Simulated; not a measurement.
# MoAu4, PBE: a self-consistent calculation at fixed positions

Program: an electronic-structure code (development build), plane waves with its own PAW datasets. The cell is a known structure type with other elements put in, then strained and with its atoms displaced. It was generated, and needn't be a real material.

## Input

Lengths are in Å, energies in eV and positions fractional. Keys for the starting density, mixing and convergence are left out.

```yaml
crystal:
  lattice:
    - [-0.001595, -0.003556, 3.989542]
    - [3.205884, -3.183466, 1.996345]
    - [3.213982, 3.189968, -1.998904]
  atoms:
    - { symbol: Mo, position: [0.913598, 0.006277, 0.948087] }
    - { symbol: Au, position: [0.484491, 0.74502, 0.632101] }
    - { symbol: Au, position: [0.231205, 0.383294, 0.840792] }
    - { symbol: Au, position: [0.610882, 0.193579, 0.407221] }
    - { symbol: Au, position: [0.772064, 0.584101, 0.195009] }
kpoints:
  mp_grid: { grid: [5, 4, 4], shift: [0.0, 0.0, 0.5] }
magnetization:
  spin_polarized: false
scf:
  occupations: { method: fermi_dirac }
  lower_state_search: "off"
hamiltonian:
  pseudopotentials: { kind: paw }
  xc: pbe
basis:
  ecutwfc: 420
```

## Result

- Free energy: -57550.2914 eV per cell, -11510.0583 eV per atom (its zero depends on the PAW datasets)
- Energy extrapolated to zero smearing: -57550.2160 eV per cell
- Valence electrons: 90
- k-points at the start of the run: 40
- Spin: not polarised

Electrons near each atom are the smooth valence density's integral over a sphere (radii in Å: Mo 1.40, Au 1.40). The spheres may overlap, only waves up to 11 Å⁻¹ are summed, and the values aren't ionic charges.

| Atom | Electrons |
|---|---|
| Mo 1 | 12.74 |
| Au 2 | 18.15 |
| Au 3 | 18.20 |
| Au 4 | 18.05 |
| Au 5 | 18.06 |

Long-wave Fourier components of the smooth valence density, as its integral over the cell times exp(-iG·r), in electrons:

| h k l | d, Å | Re | Im |
|---|---|---|---|
| 0 0 1 | 4.526 | 0.41 | 4.72 |
| 0 1 0 | 4.517 | -9.00 | -1.99 |
| 1 0 -1 | 3.390 | -1.52 | -2.33 |
| 1 1 0 | 3.387 | -4.18 | 1.91 |
| 1 1 -1 | 3.384 | -3.61 | 2.99 |
| 1 0 0 | 3.378 | -12.0 | 11.5 |
| 0 1 1 | 3.210 | -6.73 | 1.04 |
| 0 1 -1 | 3.185 | -1.60 | -3.65 |
| 1 0 -2 | 2.331 | -5.22 | -4.12 |
| 1 1 1 | 2.328 | -5.34 | 2.66 |
| 1 2 0 | 2.327 | 39.6 | 7.37 |
| 1 -1 -1 | 2.327 | 38.7 | -4.67 |
| 1 1 -2 | 2.324 | 39.6 | 7.10 |
| 1 2 -1 | 2.321 | -2.17 | -0.38 |

This state isn't known to be the ground state.
